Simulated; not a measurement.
# Sm3Co15, PBE: a self-consistent calculation at fixed positions

Program: an electronic-structure code (development build), plane waves with its own PAW datasets. The cell is a slab in vacuum. It was generated, and needn't be a real material.

## Input

Lengths are in Å, energies in eV and positions fractional. Keys for the starting density, mixing and convergence are left out.

```yaml
crystal:
  lattice:
    - [9.184105, 0.0, 0.0]
    - [-0.141631, -5.035933, 0.0]
    - [0.0, 0.0, 13.323156]
  atoms:
    - { symbol: Sm, position: [0.666116, 0.575219, 0.113379] }
    - { symbol: Sm, position: [0.227451, 0.086973, 0.237292] }
    - { symbol: Sm, position: [0.823365, 0.592353, 0.379428] }
    - { symbol: Co, position: [0.918145, 0.584058, 0.008787] }
    - { symbol: Co, position: [0.502468, 0.07395, 0.161907] }
    - { symbol: Co, position: [0.090818, 0.563834, 0.295556] }
    - { symbol: Co, position: [0.792879, 0.068313, 0.05738] }
    - { symbol: Co, position: [0.374613, 0.577853, 0.204133] }
    - { symbol: Co, position: [0.947676, 0.093975, 0.343153] }
    - { symbol: Co, position: [0.369198, 0.338092, 0.0377] }
    - { symbol: Co, position: [0.943185, 0.832005, 0.187187] }
    - { symbol: Co, position: [0.528923, 0.343858, 0.311493] }
    - { symbol: Co, position: [0.366331, 0.814772, 0.044988] }
    - { symbol: Co, position: [0.930243, 0.334757, 0.174524] }
    - { symbol: Co, position: [0.517224, 0.833675, 0.308387] }
    - { symbol: Co, position: [0.139211, 0.567665, 0.111711] }
    - { symbol: Co, position: [0.718448, 0.090866, 0.243837] }
    - { symbol: Co, position: [0.311358, 0.598494, 0.389463] }
kpoints:
  mp_grid: { grid: [2, 4, 1], shift: [0.0, 0.0, 0.0] }
magnetization:
  spin_polarized: false
scf:
  occupations: { method: fermi_dirac }
  lower_state_search: "off"
hamiltonian:
  pseudopotentials: { kind: paw }
  xc: pbe
basis:
  ecutwfc: 420
```

## Result

- Free energy: -101596.9227 eV per cell, -5644.2735 eV per atom (its zero depends on the PAW datasets)
- Energy extrapolated to zero smearing: -101595.1630 eV per cell
- Valence electrons: 303
- k-points at the start of the run: 6
- Spin: not polarised

Electrons near each atom are the smooth valence density's integral over a sphere (radii in Å: Sm 1.40, Co 1.39). The spheres may overlap, only waves up to 11 Å⁻¹ are summed, and the values aren't ionic charges.

| Atom | Electrons |
|---|---|
| Sm 1 | 13.79 |
| Sm 2 | 13.77 |
| Sm 3 | 13.75 |
| Co 4 | 16.25 |
| Co 5 | 16.91 |
| Co 6 | 16.68 |
| Co 7 | 16.36 |
| Co 8 | 16.86 |
| Co 9 | 16.49 |
| Co 10 | 16.38 |
| Co 11 | 16.78 |
| Co 12 | 16.65 |
| Co 13 | 16.45 |
| Co 14 | 16.85 |
| Co 15 | 16.75 |
| Co 16 | 16.62 |
| Co 17 | 16.86 |
| Co 18 | 16.28 |

Long-wave Fourier components of the smooth valence density, as its integral over the cell times exp(-iG·r), in electrons:

| h k l | d, Å | Re | Im |
|---|---|---|---|
| 0 0 1 | 13.323 | 68.3 | -211 |
| 1 0 0 | 9.181 | -2.03 | 1.67 |
| 1 0 1 | 7.560 | 1.64 | 4.71 |
| 1 0 -1 | 7.560 | -1.80 | -2.39 |
| 0 0 2 | 6.662 | -49.8 | -33.4 |
| 1 0 2 | 5.392 | 3.54 | -2.25 |
| 1 0 -2 | 5.392 | 2.32 | -3.20 |
| 0 1 0 | 5.036 | -27.4 | 13.4 |
| 0 1 1 | 4.711 | 0.60 | 8.45 |
| 0 1 -1 | 4.711 | -5.90 | -8.87 |
| 2 0 0 | 4.590 | 22.7 | 57.8 |
| 1 -1 0 | 4.469 | -33.0 | 28.6 |
| 0 0 3 | 4.441 | 36.9 | -19.0 |
| 1 1 0 | 4.364 | 6.31 | 37.6 |

This state isn't known to be the ground state.
